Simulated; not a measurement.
# I, PBE: a self-consistent calculation at fixed positions

Program: an electronic-structure code (development build), plane waves with its own PAW datasets. The system is an isolated atom, molecule or cluster in a periodic box.

## Input

Lengths are in Å, energies in eV and positions fractional. Keys for the starting density, mixing and convergence are left out.

```yaml
crystal:
  lattice:
    - [9.023552, 0.0, 0.0]
    - [0.0, 11.217868, 0.0]
    - [0.0, 0.0, 9.62773]
  atoms:
    - { symbol: I, position: [0.260235, 0.879705, 0.519397] }
kpoints:
  mp_grid: { grid: [1, 1, 1], shift: [0.0, 0.0, 0.0] }
magnetization:
  spin_polarized: false
scf:
  occupations: { method: fermi_dirac, width: 0.0113 }
  lower_state_search: "off"
hamiltonian:
  pseudopotentials: { kind: paw }
  xc: pbe
basis:
  ecutwfc: 420
```

## Result

- Free energy: -7511.4305 eV per cell, -7511.4305 eV per atom (its zero depends on the PAW datasets)
- Energy extrapolated to zero smearing: -7511.4152 eV per cell
- Valence electrons: 17
- k-points at the start of the run: 1
- Spin: not polarised

Electrons near each atom are the smooth valence density's integral over a sphere (radii in Å: I 1.40). The spheres may overlap, only waves up to 11 Å⁻¹ are summed, and the values aren't ionic charges.

| Atom | Electrons |
|---|---|
| I 1 | 14.88 |

Long-wave Fourier components of the smooth valence density, as its integral over the cell times exp(-iG·r), in electrons:

| h k l | d, Å | Re | Im |
|---|---|---|---|
| 0 1 0 | 11.218 | 11.8 | 11.1 |
| 0 0 1 | 9.628 | -15.9 | 1.94 |
| 1 0 0 | 9.024 | -1.02 | -15.8 |
| 0 1 1 | 7.306 | -12.3 | -9.07 |
| 0 1 -1 | 7.306 | -9.77 | -11.8 |
| 1 1 0 | 7.031 | 9.68 | -11.7 |
| 1 -1 0 | 7.031 | -11.1 | -10.4 |
| 1 0 1 | 6.584 | 2.77 | 14.7 |
| 1 0 -1 | 6.584 | -0.86 | 14.9 |
| 1 1 1 | 5.678 | -7.74 | 12.1 |
| 1 1 -1 | 5.678 | -10.4 | 9.85 |
| 1 -1 1 | 5.678 | 11.6 | 8.44 |
| 1 -1 -1 | 5.678 | 9.22 | 11.0 |
| 0 2 0 | 5.609 | 0.84 | 14.3 |

This state isn't known to be the ground state.
